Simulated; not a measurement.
# VF6Rb2Cs, PBEsol +U: a self-consistent calculation at fixed positions

Program: an electronic-structure code (development build), plane waves with its own PAW datasets. The cell is a known structure type with other elements put in, at an estimated volume. It was generated, and needn't be a real material.

## Input

Lengths are in Å, energies in eV and positions fractional. Keys for the starting density, mixing and convergence are left out.

```yaml
crystal:
  lattice:
    - [0.0, 4.655678, 4.655678]
    - [4.655678, 0.0, 4.655678]
    - [4.655678, 4.655678, 0.0]
  atoms:
    - { symbol: V, position: [0.0, 0.0, 0.0], spin: 2.0 }
    - { symbol: F, position: [0.79, 0.21, 0.21] }
    - { symbol: F, position: [0.21, 0.79, 0.21] }
    - { symbol: F, position: [0.21, 0.79, 0.79] }
    - { symbol: F, position: [0.79, 0.21, 0.79] }
    - { symbol: F, position: [0.21, 0.21, 0.79] }
    - { symbol: F, position: [0.79, 0.79, 0.21] }
    - { symbol: Rb, position: [0.25, 0.25, 0.25] }
    - { symbol: Rb, position: [0.75, 0.75, 0.75] }
    - { symbol: Cs, position: [0.5, 0.5, 0.5] }
kpoints:
  mp_grid: { grid: [4, 4, 4], shift: [0.0, 0.0, 0.0] }
magnetization:
  spin_polarized: true
scf:
  occupations: { method: fermi_dirac, width: 0.0198 }
hamiltonian:
  pseudopotentials: { kind: paw }
  xc: pbesol
  hubbard:
    projectors: all-electron-ortho-atomic
    sites: [{ species: V, l: d, u_eff: 6.4 }]
    double_counting: amf
total_charge: -2
basis:
  ecutwfc: 420
```

## Result

- Free energy: -19707.1388 eV per cell, -1970.7139 eV per atom (its zero depends on the PAW datasets)
- Energy extrapolated to zero smearing: -19707.1352 eV per cell
- Valence electrons: 84
- k-points at the start of the run: 36 (the crystal's symmetry wasn't imposed)
- Spin: collinear
- Total spin moment of the cell: about 0.9 μB

Electrons near each atom are the smooth valence density's integral over a sphere (radii in Å: V 1.40, F 0.96, Rb 1.40, Cs 1.40). The spheres may overlap, only waves up to 11 Å⁻¹ are summed, and the values aren't ionic charges. The spin moments are the program's own, from other spheres that don't overlap.

| Atom | Electrons | Spin moment, μB |
|---|---|---|
| V 1 | 13.21 | 0.68 |
| F 2 | 6.73 | 0.03 |
| F 3 | 6.74 | 0.00 |
| F 4 | 6.73 | 0.03 |
| F 5 | 6.74 | 0.00 |
| F 6 | 6.74 | 0.00 |
| F 7 | 6.74 | 0.00 |
| Rb 8 | 7.48 | -0.01 |
| Rb 9 | 7.48 | -0.01 |
| Cs 10 | 6.83 | 0.00 |

Eigenvalues of the Hubbard occupation matrices (spin up; spin down):

- V 1 3d: 0.05 0.12 0.12 0.99 0.99; 0.05 0.05 0.14 0.14 0.99

Long-wave Fourier components of the smooth valence density, as its integral over the cell times exp(-iG·r), in electrons:

| h k l | d, Å | Re | Im |
|---|---|---|---|
| 0 0 1 | 5.376 | 14.7 | 0.00 |
| 0 1 0 | 5.376 | 14.7 | 0.00 |
| 1 0 0 | 5.376 | 14.7 | 0.00 |
| 1 1 1 | 5.376 | 14.7 | 0.00 |
| 0 1 1 | 4.656 | 18.2 | 0.00 |
| 1 0 1 | 4.656 | 18.2 | 0.00 |
| 1 1 0 | 4.656 | 18.2 | 0.00 |
| 0 1 -1 | 3.292 | 13.0 | 0.00 |
| 1 0 -1 | 3.292 | 13.0 | 0.00 |
| 1 1 2 | 3.292 | 13.0 | 0.00 |
| 1 -1 0 | 3.292 | 13.0 | 0.00 |
| 1 2 1 | 3.292 | 13.0 | 0.00 |
| 2 1 1 | 3.292 | 13.0 | 0.00 |
| 0 1 2 | 2.808 | 3.42 | 0.00 |

This state isn't known to be the ground state.
